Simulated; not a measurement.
# Zn2CuAs2O8, a composed functional: a self-consistent calculation at fixed positions

Program: an electronic-structure code (development build), plane waves with its own PAW datasets. The cell matches entry 9008119 of the Crystallography Open Database, at 1.013 times its volume per atom.

## Input

Lengths are in Å, energies in eV and positions fractional. Keys for the starting density, mixing and convergence are left out.

```yaml
crystal:
  lattice:
    - [5.112395, 0.0, 0.0]
    - [0.472932, 6.763187, 0.0]
    - [-2.037144, -1.769913, 4.588591]
  atoms:
    - { symbol: Zn, position: [0.2332, 0.1855, 0.742] }
    - { symbol: Zn, position: [0.7668, 0.8145, 0.258] }
    - { symbol: Cu, position: [0.5, 0.5, 0.5] }
    - { symbol: As, position: [0.8607, 0.2785, 0.136] }
    - { symbol: As, position: [0.1393, 0.7215, 0.864] }
    - { symbol: O, position: [0.18, 0.342, 0.123] }
    - { symbol: O, position: [0.82, 0.658, 0.877] }
    - { symbol: O, position: [0.892, 0.116, 0.339] }
    - { symbol: O, position: [0.108, 0.884, 0.661] }
    - { symbol: O, position: [0.65, 0.163, 0.755] }
    - { symbol: O, position: [0.35, 0.837, 0.245] }
    - { symbol: O, position: [0.748, 0.527, 0.283] }
    - { symbol: O, position: [0.252, 0.473, 0.717] }
kpoints:
  mp_grid: { grid: [4, 3, 4], shift: [0.5, 0.0, 0.0] }
magnetization:
  spin_polarized: false
scf:
  occupations: { method: gaussian, width: 0.0221 }
  lower_state_search: "off"
hamiltonian:
  pseudopotentials: { kind: paw }
  xc: { exchange: r2scan, correlation: pbe }
basis:
  ecutwfc: 500
```

## Result

- Free energy: -27553.4355 eV per cell, -2119.4950 eV per atom (its zero depends on the PAW datasets)
- Energy extrapolated to zero smearing: -27553.4345 eV per cell
- Valence electrons: 121
- k-points at the start of the run: 24
- Spin: not polarised

Electrons near each atom are the smooth valence density's integral over a sphere (radii in Å: Zn 1.40, Cu 1.40, As 1.40, O 0.95). The spheres may overlap, only waves up to 11 Å⁻¹ are summed, and the values aren't ionic charges.

| Atom | Electrons |
|---|---|
| Zn 1 | 11.46 |
| Zn 2 | 11.46 |
| Cu 3 | 18.46 |
| As 4 | 15.87 |
| As 5 | 15.87 |
| O 6 | 5.79 |
| O 7 | 5.79 |
| O 8 | 5.77 |
| O 9 | 5.77 |
| O 10 | 5.67 |
| O 11 | 5.67 |
| O 12 | 5.79 |
| O 13 | 5.79 |

Long-wave Fourier components of the smooth valence density, as its integral over the cell times exp(-iG·r), in electrons:

| h k l | d, Å | Re | Im |
|---|---|---|---|
| 0 1 0 | 6.310 | -16.8 | 0.00 |
| 1 0 0 | 4.709 | 7.41 | 0.00 |
| 0 0 1 | 4.589 | -1.70 | 0.00 |
| 0 1 -1 | 4.576 | 8.09 | 0.00 |
| 1 0 -1 | 4.187 | -8.61 | 0.00 |
| 1 1 -1 | 3.998 | 4.89 | 0.00 |
| 1 -1 0 | 3.924 | 12.9 | 0.00 |
| 1 1 0 | 3.640 | 15.9 | 0.00 |
| 0 1 1 | 3.203 | 6.50 | 0.00 |
| 0 2 -1 | 3.191 | -52.9 | 0.00 |
| 0 2 0 | 3.155 | -14.1 | 0.00 |
| 1 -1 -1 | 3.135 | -42.4 | 0.00 |
| 1 2 -1 | 2.907 | 15.4 | 0.00 |
| 1 -1 1 | 2.850 | -7.07 | 0.00 |

This state isn't known to be the ground state.
